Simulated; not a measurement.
# Ta4O10, r2SCAN: a self-consistent calculation at fixed positions

Program: an electronic-structure code (development build), plane waves with its own PAW datasets. The cell is strained, with displaced atoms. It was generated, and needn't be a real material.

## Input

Lengths are in Å, energies in eV and positions fractional. Keys for the starting density, mixing and convergence are left out.

```yaml
crystal:
  lattice:
    - [6.44733571, 2.41511568, -0.09274003]
    - [6.4748036, -2.48746981, -0.12467657]
    - [1.46762686, -0.04295692, -5.36591895]
  atoms:
    - { symbol: Ta, position: [0.38593297, 0.89318007, 0.74445102] }
    - { symbol: Ta, position: [0.10077791, 0.63055855, 0.7626325] }
    - { symbol: Ta, position: [0.60265343, 0.12445611, 0.27118007] }
    - { symbol: Ta, position: [0.88504094, 0.38994744, 0.23527979] }
    - { symbol: O, position: [0.10835659, 0.89229913, 0.74283764] }
    - { symbol: O, position: [0.89308193, 0.11705048, 0.24114928] }
    - { symbol: O, position: [0.43900625, 0.34027449, 0.00320824] }
    - { symbol: O, position: [0.69000986, 0.53843979, 0.48848431] }
    - { symbol: O, position: [0.55257782, 0.69111112, 0.99726243] }
    - { symbol: O, position: [0.34730098, 0.44811046, 0.52212732] }
    - { symbol: O, position: [0.72083213, 0.86847868, 0.63810082] }
    - { symbol: O, position: [0.13730616, 0.27039044, 0.8582028] }
    - { symbol: O, position: [0.25050158, 0.149829, 0.34212539] }
    - { symbol: O, position: [0.87200029, 0.72837335, 0.13742555] }
kpoints:
  mp_grid: { grid: [4, 4, 4], shift: [0.0, 0.5, 0.5] }
magnetization:
  spin_polarized: false
scf:
  occupations: { method: fermi_dirac, width: 0.0228 }
  lower_state_search: "off"
hamiltonian:
  pseudopotentials: { kind: paw }
  xc: r2scan
basis:
  ecutwfc: 500
```

## Result

- Free energy: -45476.3278 eV per cell, -3248.3091 eV per atom (its zero depends on the PAW datasets)
- Energy extrapolated to zero smearing: -45476.3278 eV per cell
- Valence electrons: 112
- k-points at the start of the run: 32
- Spin: not polarised

Electrons near each atom are the smooth valence density's integral over a sphere (radii in Å: Ta 1.40, O 0.95). The spheres may overlap, only waves up to 11 Å⁻¹ are summed, and the values aren't ionic charges.

| Atom | Electrons |
|---|---|
| Ta 1 | 12.46 |
| Ta 2 | 12.46 |
| Ta 3 | 12.01 |
| Ta 4 | 13.00 |
| O 5 | 5.90 |
| O 6 | 5.89 |
| O 7 | 5.95 |
| O 8 | 6.06 |
| O 9 | 6.07 |
| O 10 | 5.98 |
| O 11 | 5.84 |
| O 12 | 5.80 |
| O 13 | 5.85 |
| O 14 | 5.77 |

Long-wave Fourier components of the smooth valence density, as its integral over the cell times exp(-iG·r), in electrons:

| h k l | d, Å | Re | Im |
|---|---|---|---|
| 1 1 0 | 6.203 | -10.1 | -0.64 |
| 0 0 1 | 5.340 | 0.66 | 0.09 |
| 1 1 1 | 4.759 | -2.82 | -0.65 |
| 0 1 0 | 4.570 | -1.20 | -0.56 |
| 1 0 0 | 4.548 | -0.35 | 0.11 |
| 0 1 1 | 3.688 | -27.1 | 2.37 |
| 1 0 1 | 3.629 | 26.2 | -1.74 |
| 1 1 -1 | 3.582 | 0.17 | -0.75 |
| 1 0 -1 | 3.317 | -20.4 | -0.84 |
| 0 1 -1 | 3.290 | 22.4 | -0.35 |
| 1 2 0 | 3.172 | 1.32 | -1.34 |
| 2 1 0 | 3.150 | 3.38 | -1.75 |
| 2 2 0 | 3.102 | -26.6 | 3.04 |
| 2 2 1 | 3.083 | -2.02 | 0.86 |

This state isn't known to be the ground state.
